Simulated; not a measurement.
# Nd6Tl2, a composed functional: a self-consistent calculation at fixed positions

Program: an electronic-structure code (development build), plane waves with its own PAW datasets. The cell is strained, with displaced atoms. It was generated, and needn't be a real material.

## Input

Lengths are in Å, energies in eV and positions fractional. Keys for the starting density, mixing and convergence are left out.

```yaml
crystal:
  lattice:
    - [5.026523, -0.063233, -4.953325]
    - [0.013618, 4.984449, 0.076851]
    - [4.911253, 0.090469, 4.838054]
  atoms:
    - { symbol: Nd, position: [0.267158, 0.45426, 0.744908] }
    - { symbol: Nd, position: [0.772029, 0.504036, 0.254395] }
    - { symbol: Nd, position: [0.01709, 0.985145, 0.521796] }
    - { symbol: Nd, position: [0.49388, 0.009063, 0.985559] }
    - { symbol: Nd, position: [0.239215, 0.516556, 0.262971] }
    - { symbol: Nd, position: [0.770364, 0.475551, 0.723985] }
    - { symbol: Tl, position: [0.992673, 0.995699, 0.974813] }
    - { symbol: Tl, position: [0.478626, 0.984384, 0.478435] }
kpoints:
  mp_grid: { grid: [3, 4, 3], shift: [0.0, 0.0, 0.0] }
magnetization:
  spin_polarized: false
scf:
  occupations: { method: fermi_dirac }
  lower_state_search: "off"
hamiltonian:
  pseudopotentials: { kind: paw }
  xc:
    exchange: { pbe: { weight: 1.0, kappa: 0.744, mu: 0.2604 } }
    correlation: lyp
basis:
  ecutwfc: 420
```

## Result

- Free energy: -67171.5401 eV per cell, -8396.4425 eV per atom (its zero depends on the PAW datasets)
- Energy extrapolated to zero smearing: -67170.2189 eV per cell
- Valence electrons: 110
- k-points at the start of the run: 19
- Spin: not polarised

Electrons near each atom are the smooth valence density's integral over a sphere (radii in Å: Nd 1.40, Tl 1.40). The spheres may overlap, only waves up to 11 Å⁻¹ are summed, and the values aren't ionic charges.

| Atom | Electrons |
|---|---|
| Nd 1 | 11.67 |
| Nd 2 | 11.61 |
| Nd 3 | 11.69 |
| Nd 4 | 11.61 |
| Nd 5 | 11.64 |
| Nd 6 | 11.65 |
| Tl 7 | 11.44 |
| Tl 8 | 11.44 |

Long-wave Fourier components of the smooth valence density, as its integral over the cell times exp(-iG·r), in electrons:

| h k l | d, Å | Re | Im |
|---|---|---|---|
| 1 0 0 | 7.055 | 2.76 | -2.88 |
| 0 0 1 | 6.891 | -3.62 | 2.86 |
| 0 1 0 | 4.983 | 0.28 | -1.54 |
| 1 0 1 | 4.968 | -0.56 | 3.25 |
| 1 0 -1 | 4.893 | -0.62 | 0.22 |
| 1 -1 0 | 4.105 | -1.71 | -3.25 |
| 0 1 1 | 4.089 | 7.93 | 0.97 |
| 1 1 0 | 4.035 | -2.29 | -1.38 |
| 0 1 -1 | 3.989 | -2.29 | -4.44 |
| 1 -1 -1 | 3.547 | 0.87 | -4.05 |
| 1 1 1 | 3.529 | 0.18 | 5.81 |
| 2 0 0 | 3.528 | 0.98 | 6.60 |
| 1 -1 1 | 3.507 | 1.58 | 7.61 |
| 0 0 2 | 3.446 | 0.20 | 2.67 |

This state isn't known to be the ground state.
